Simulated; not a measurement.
# Co2Ta2N2, a composed functional: a self-consistent calculation at fixed positions

Program: an electronic-structure code (development build), plane waves with its own PAW datasets. The cell is a known structure type with other elements put in, at an estimated volume. It was generated, and needn't be a real material.

## Input

Lengths are in Å, energies in eV and positions fractional. Keys for the starting density, mixing and convergence are left out.

```yaml
crystal:
  lattice:
    - [2.995575, 0.0, 0.0]
    - [0.0, 2.995575, 0.0]
    - [0.0, 0.0, 7.583735]
  atoms:
    - { symbol: Co, position: [0.0, 0.5, 0.9], spin: 3.0 }
    - { symbol: Co, position: [0.5, 0.0, 0.1], spin: 3.0 }
    - { symbol: Ta, position: [0.0, 0.5, 0.335], spin: 0.0 }
    - { symbol: Ta, position: [0.5, 0.0, 0.665], spin: 0.0 }
    - { symbol: "N", position: [0.0, 0.5, 0.617], spin: 0.0 }
    - { symbol: "N", position: [0.5, 0.0, 0.383], spin: 0.0 }
kpoints:
  mp_grid: { grid: [4, 4, 1], shift: [0, 0, 0] }
magnetization:
  spin_polarized: true
scf:
  occupations: { method: gaussian, width: 0.022 }
  lower_state_search: full
hamiltonian:
  pseudopotentials: { kind: paw }
  xc: { exchange: pbe, correlation: pbe, exx: { coeff: 0.051 } }
basis:
  ecutwfc: 420
```

## Result

The hybrid ran on the mesh above. Its free energy and density were then corrected to a 6×6×3 mesh, by adding the change that a PBE run showed between the two meshes.

- Free energy: -30886.6634 eV per cell, -5147.7772 eV per atom (its zero depends on the PAW datasets)
- Valence electrons: 70
- Spin: collinear
- Total spin moment of the cell: about 2.7 μB

Electrons near each atom are the smooth valence density's integral over a sphere (radii in Å: Co 1.39, Ta 1.40, N 1.02). The spheres may overlap, only waves up to 11 Å⁻¹ are summed, and the values aren't ionic charges. The spin moments are the program's own, from other spheres that don't overlap.

| Atom | Electrons | Spin moment, μB |
|---|---|---|
| Co 1 | 16.75 | 1.46 |
| Co 2 | 16.75 | 1.46 |
| Ta 3 | 11.59 | -0.03 |
| Ta 4 | 11.59 | -0.03 |
| N 5 | 5.19 | -0.02 |
| N 6 | 5.19 | -0.02 |

Long-wave Fourier components of the smooth valence density, as its integral over the cell times exp(-iG·r), in electrons:

| h k l | d, Å | Re | Im |
|---|---|---|---|
| 0 0 1 | 7.584 | 7.49 | 0.00 |
| 0 0 2 | 3.792 | 1.46 | 0.00 |
| 0 1 1 | 2.786 | 0.00 | -8.19 |
| 0 1 -1 | 2.786 | 0.00 | 8.19 |
| 1 0 1 | 2.786 | 0.00 | 8.19 |
| 1 0 -1 | 2.786 | 0.00 | -8.19 |
| 0 0 3 | 2.528 | 6.77 | 0.00 |
| 0 1 2 | 2.351 | 0.00 | -23.4 |
| 0 1 -2 | 2.351 | 0.00 | 23.4 |
| 1 0 2 | 2.351 | 0.00 | 23.4 |
| 1 0 -2 | 2.351 | 0.00 | -23.4 |
| 1 1 0 | 2.118 | -32.2 | 0.00 |
| 1 -1 0 | 2.118 | -32.2 | 0.00 |
| 1 1 1 | 2.040 | -8.77 | 0.00 |

This state isn't known to be the ground state.
